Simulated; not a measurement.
# Sb2Rb2Os2, a composed functional: a self-consistent calculation at fixed positions

Program: an electronic-structure code (development build), plane waves with its own PAW datasets. The cell is a known structure type with other elements put in, at an estimated volume. It was generated, and needn't be a real material.

## Input

Lengths are in Å, energies in eV and positions fractional. Keys for the starting density, mixing and convergence are left out.

```yaml
crystal:
  lattice:
    - [4.71006457, 0.0, 0.0]
    - [0.0, 4.71006457, 0.0]
    - [0.0, 0.0, 8.42356144]
  atoms:
    - { symbol: Sb, position: [0.0, 0.5, 0.178], spin: 0.0 }
    - { symbol: Sb, position: [0.5, 0.0, 0.822], spin: 0.0 }
    - { symbol: Rb, position: [0.0, 0.5, 0.646], spin: 0.0 }
    - { symbol: Rb, position: [0.5, 0.0, 0.354], spin: 0.0 }
    - { symbol: Os, position: [0.0, 0.0, 0.0], spin: 2.0 }
    - { symbol: Os, position: [0.5, 0.5, 0.0], spin: 2.0 }
kpoints:
  mp_grid: { grid: [4, 4, 2], shift: [0, 0, 0] }
magnetization:
  spin_polarized: true
scf:
  occupations: { method: fermi_dirac }
hamiltonian:
  pseudopotentials: { kind: paw }
  xc:
    exchange: pbe
    correlation: pbe
    exx: { coeff: 0.245, omega: 0.1 }
basis:
  ecutwfc: 420
```

## Result

- Free energy: -42286.6605 eV per cell, -7047.7768 eV per atom (its zero depends on the PAW datasets)
- Energy extrapolated to zero smearing: -42286.6520 eV per cell
- Valence electrons: 80
- k-points at the start of the run: 12
- Spin: collinear, with every site's spin moment under 0.01 μB

Electrons near each atom are the smooth valence density's integral over a sphere (radii in Å: Sb 1.40, Rb 1.40, Os 1.40). The spheres may overlap, only waves up to 11 Å⁻¹ are summed, and the values aren't ionic charges.

| Atom | Electrons |
|---|---|
| Sb 1 | 13.15 |
| Sb 2 | 13.15 |
| Rb 3 | 7.47 |
| Rb 4 | 7.47 |
| Os 5 | 14.55 |
| Os 6 | 14.55 |

Long-wave Fourier components of the smooth valence density, as its integral over the cell times exp(-iG·r), in electrons:

| h k l | d, Å | Re | Im |
|---|---|---|---|
| 0 0 1 | 8.424 | 32.4 | 0.00 |
| 0 0 2 | 4.212 | 6.58 | 0.00 |
| 0 1 1 | 4.111 | 0.00 | 10.8 |
| 0 1 -1 | 4.111 | 0.00 | -10.8 |
| 1 0 1 | 4.111 | 0.00 | -10.8 |
| 1 0 -1 | 4.111 | 0.00 | 10.8 |
| 1 1 0 | 3.330 | -8.72 | 0.00 |
| 1 -1 0 | 3.330 | -8.72 | 0.00 |
| 0 1 2 | 3.140 | 0.00 | 22.7 |
| 0 1 -2 | 3.140 | 0.00 | -22.7 |
| 1 0 2 | 3.140 | 0.00 | -22.7 |
| 1 0 -2 | 3.140 | 0.00 | 22.7 |
| 1 1 1 | 3.097 | 16.2 | 0.00 |
| 1 1 -1 | 3.097 | 16.2 | 0.00 |

This state isn't known to be the ground state.
